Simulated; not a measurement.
# Ga2K6, a composed functional: a self-consistent calculation at fixed positions

Program: an electronic-structure code (development build), plane waves with its own PAW datasets. The cell is a known structure type with other elements put in, then strained and with its atoms displaced. It was generated, and needn't be a real material.

## Input

Lengths are in Å, energies in eV and positions fractional. Keys for the starting density, mixing and convergence are left out.

```yaml
crystal:
  lattice:
    - [3.062895, 5.153221, -0.001929]
    - [-2.905609, 5.062412, 0.007144]
    - [-0.016058, 0.005328, 10.727796]
  atoms:
    - { symbol: Ga, position: [0.328636, 0.331802, 0.251542] }
    - { symbol: Ga, position: [0.683037, 0.659349, 0.752458] }
    - { symbol: K, position: [0.991862, 0.005954, 0.253226] }
    - { symbol: K, position: [0.986271, 0.013469, 0.749289] }
    - { symbol: K, position: [0.341509, 0.324369, 0.582311] }
    - { symbol: K, position: [0.664593, 0.665622, 0.085292] }
    - { symbol: K, position: [0.339178, 0.324378, 0.917444] }
    - { symbol: K, position: [0.656055, 0.668886, 0.415336] }
kpoints:
  mp_grid: { grid: [4, 4, 2], shift: [0.5, 0.5, 0.0] }
magnetization:
  spin_polarized: false
scf:
  occupations: { method: fermi_dirac, width: 0.0554 }
  lower_state_search: "off"
hamiltonian:
  pseudopotentials: { kind: paw }
  xc:
    exchange: { pbe: { weight: 1.0, kappa: 0.591, mu: 0.1281 } }
    correlation: pbe
basis:
  ecutwfc: 420
```

## Result

- Free energy: -16552.7679 eV per cell, -2069.0960 eV per atom (its zero depends on the PAW datasets)
- Energy extrapolated to zero smearing: -16552.7125 eV per cell
- Valence electrons: 80
- k-points at the start of the run: 16
- Spin: not polarised

Electrons near each atom are the smooth valence density's integral over a sphere (radii in Å: Ga 1.40, K 1.40). The spheres may overlap, only waves up to 11 Å⁻¹ are summed, and the values aren't ionic charges.

| Atom | Electrons |
|---|---|
| Ga 1 | 11.69 |
| Ga 2 | 11.69 |
| K 3 | 7.84 |
| K 4 | 7.85 |
| K 5 | 7.83 |
| K 6 | 7.83 |
| K 7 | 7.83 |
| K 8 | 7.84 |

Long-wave Fourier components of the smooth valence density, as its integral over the cell times exp(-iG·r), in electrons:

| h k l | d, Å | Re | Im |
|---|---|---|---|
| 0 0 1 | 10.728 | -0.16 | -0.23 |
| 0 0 2 | 5.364 | -23.1 | 0.79 |
| 1 0 0 | 5.222 | -11.1 | 1.36 |
| 1 1 0 | 5.106 | -12.0 | -0.11 |
| 0 1 0 | 5.084 | -11.0 | -1.52 |
| 1 0 -1 | 4.699 | 8.79 | -0.44 |
| 1 0 1 | 4.691 | -8.47 | 1.14 |
| 1 1 1 | 4.612 | 6.44 | -0.54 |
| 1 1 -1 | 4.609 | -7.30 | 0.17 |
| 0 1 1 | 4.600 | -7.01 | 0.03 |
| 0 1 -1 | 4.589 | 6.42 | 0.33 |
| 1 0 -2 | 3.745 | -9.37 | -1.20 |
| 1 0 2 | 3.738 | -9.16 | -1.59 |
| 1 1 2 | 3.700 | -6.52 | -0.03 |

This state isn't known to be the ground state.
